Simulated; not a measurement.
# GaRu, r2SCAN with spin-orbit coupling: a self-consistent calculation at fixed positions

Program: an electronic-structure code (development build), plane waves with its own PAW datasets. The cell is a known structure type with other elements put in, at an estimated volume. It was generated, and needn't be a real material.

## Input

Lengths are in Å, energies in eV and positions fractional. Keys for the starting density, mixing and convergence are left out.

```yaml
crystal:
  lattice:
    - [3.033107, 0.0, 0.0]
    - [0.0, 3.033107, 0.0]
    - [0.0, 0.0, 3.033107]
  atoms:
    - { symbol: Ga, position: [0.0, 0.0, 0.0] }
    - { symbol: Ru, position: [0.5, 0.5, 0.5] }
kpoints:
  mp_grid: { grid: [6, 6, 6], shift: [0.0, 0.0, 0.0] }
magnetization:
  noncollinear: true
  spin_orbit: true
scf:
  occupations: { method: fermi_dirac }
hamiltonian:
  pseudopotentials: { kind: paw_fr }
  xc: r2scan
basis:
  ecutwfc: 500
```

## Result

- Free energy: -9672.6672 eV per cell, -4836.3336 eV per atom (its zero depends on the PAW datasets)
- Energy extrapolated to zero smearing: -9672.6402 eV per cell
- Valence electrons: 29
- k-points at the start of the run: 20
- Spin: spinor wavefunctions, with every site's spin moment under 0.01 μB

Electrons near each atom are the smooth valence density's integral over a sphere (radii in Å: Ga 1.40, Ru 1.40). The spheres may overlap, only waves up to 11 Å⁻¹ are summed, and the values aren't ionic charges.

| Atom | Electrons |
|---|---|
| Ga 1 | 12.38 |
| Ru 2 | 15.36 |

Long-wave Fourier components of the smooth valence density, as its integral over the cell times exp(-iG·r), in electrons:

| h k l | d, Å | Re | Im |
|---|---|---|---|
| 0 0 1 | 3.033 | -0.66 | 0.00 |
| 0 1 0 | 3.033 | -0.66 | 0.00 |
| 1 0 0 | 3.033 | -0.66 | 0.00 |
| 0 1 1 | 2.145 | 13.7 | 0.00 |
| 0 1 -1 | 2.145 | 13.7 | 0.00 |
| 1 0 1 | 2.145 | 13.7 | 0.00 |
| 1 0 -1 | 2.145 | 13.7 | 0.00 |
| 1 1 0 | 2.145 | 13.7 | 0.00 |
| 1 -1 0 | 2.145 | 13.7 | 0.00 |
| 1 1 1 | 1.751 | 1.71 | 0.00 |
| 1 1 -1 | 1.751 | 1.71 | 0.00 |
| 1 -1 1 | 1.751 | 1.71 | 0.00 |
| 1 -1 -1 | 1.751 | 1.71 | 0.00 |
| 0 0 2 | 1.517 | 8.63 | 0.00 |

This state isn't known to be the ground state.
